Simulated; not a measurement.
# Ni2LaSi2, a composed functional: a self-consistent calculation at fixed positions

Program: an electronic-structure code (development build), plane waves with its own PAW datasets. The cell is disordered. It was generated, and needn't be a real material.

## Input

Lengths are in Å, energies in eV and positions fractional. Keys for the starting density, mixing and convergence are left out.

```yaml
crystal:
  lattice:
    - [4.408263, 0.344284, -0.283299]
    - [-0.442517, 4.784983, 0.583064]
    - [-1.009044, 0.682486, 4.210418]
  atoms:
    - { symbol: Ni, position: [0.224265, 0.641052, 0.171783] }
    - { symbol: Ni, position: [0.12845, 0.142043, 0.872143] }
    - { symbol: La, position: [0.624376, 0.536444, 0.815922] }
    - { symbol: Si, position: [0.619951, 0.164415, 0.443316] }
    - { symbol: Si, position: [0.820004, 0.857604, 0.262869] }
kpoints:
  mp_grid: { grid: [4, 4, 5], shift: [0.0, 0.0, 0.5] }
magnetization:
  spin_polarized: false
scf:
  occupations: { method: fermi_dirac }
  lower_state_search: "off"
hamiltonian:
  pseudopotentials: { kind: paw }
  xc: { exchange: b88, correlation: lyp }
basis:
  ecutwfc: 420
```

## Result

- Free energy: -19243.1981 eV per cell, -3848.6396 eV per atom (its zero depends on the PAW datasets)
- Energy extrapolated to zero smearing: -19243.1415 eV per cell
- Valence electrons: 55
- k-points at the start of the run: 42
- Spin: not polarised

Electrons near each atom are the smooth valence density's integral over a sphere (radii in Å: Ni 1.38, La 1.40, Si 1.40). The spheres may overlap, only waves up to 11 Å⁻¹ are summed, and the values aren't ionic charges.

| Atom | Electrons |
|---|---|
| Ni 1 | 17.78 |
| Ni 2 | 17.55 |
| La 3 | 8.56 |
| Si 4 | 3.59 |
| Si 5 | 3.62 |

Long-wave Fourier components of the smooth valence density, as its integral over the cell times exp(-iG·r), in electrons:

| h k l | d, Å | Re | Im |
|---|---|---|---|
| 0 1 0 | 4.622 | -4.16 | 1.30 |
| 1 0 0 | 4.247 | 8.02 | -18.5 |
| 0 0 1 | 4.021 | 18.2 | 0.36 |
| 0 1 1 | 3.609 | 17.1 | 7.95 |
| 1 0 -1 | 3.450 | 14.2 | -15.4 |
| 1 1 0 | 3.232 | 9.71 | -4.80 |
| 1 -1 -1 | 3.079 | -1.12 | -19.6 |
| 1 -1 0 | 3.032 | 5.30 | 5.84 |
| 0 1 -1 | 2.667 | -15.6 | -10.9 |
| 1 0 1 | 2.577 | 0.97 | -9.40 |
| 1 1 -1 | 2.531 | -16.7 | 1.05 |
| 1 1 1 | 2.508 | 23.2 | -12.5 |
| 0 2 1 | 2.323 | -2.65 | -11.2 |
| 0 2 0 | 2.311 | -3.09 | -23.9 |

This state isn't known to be the ground state.
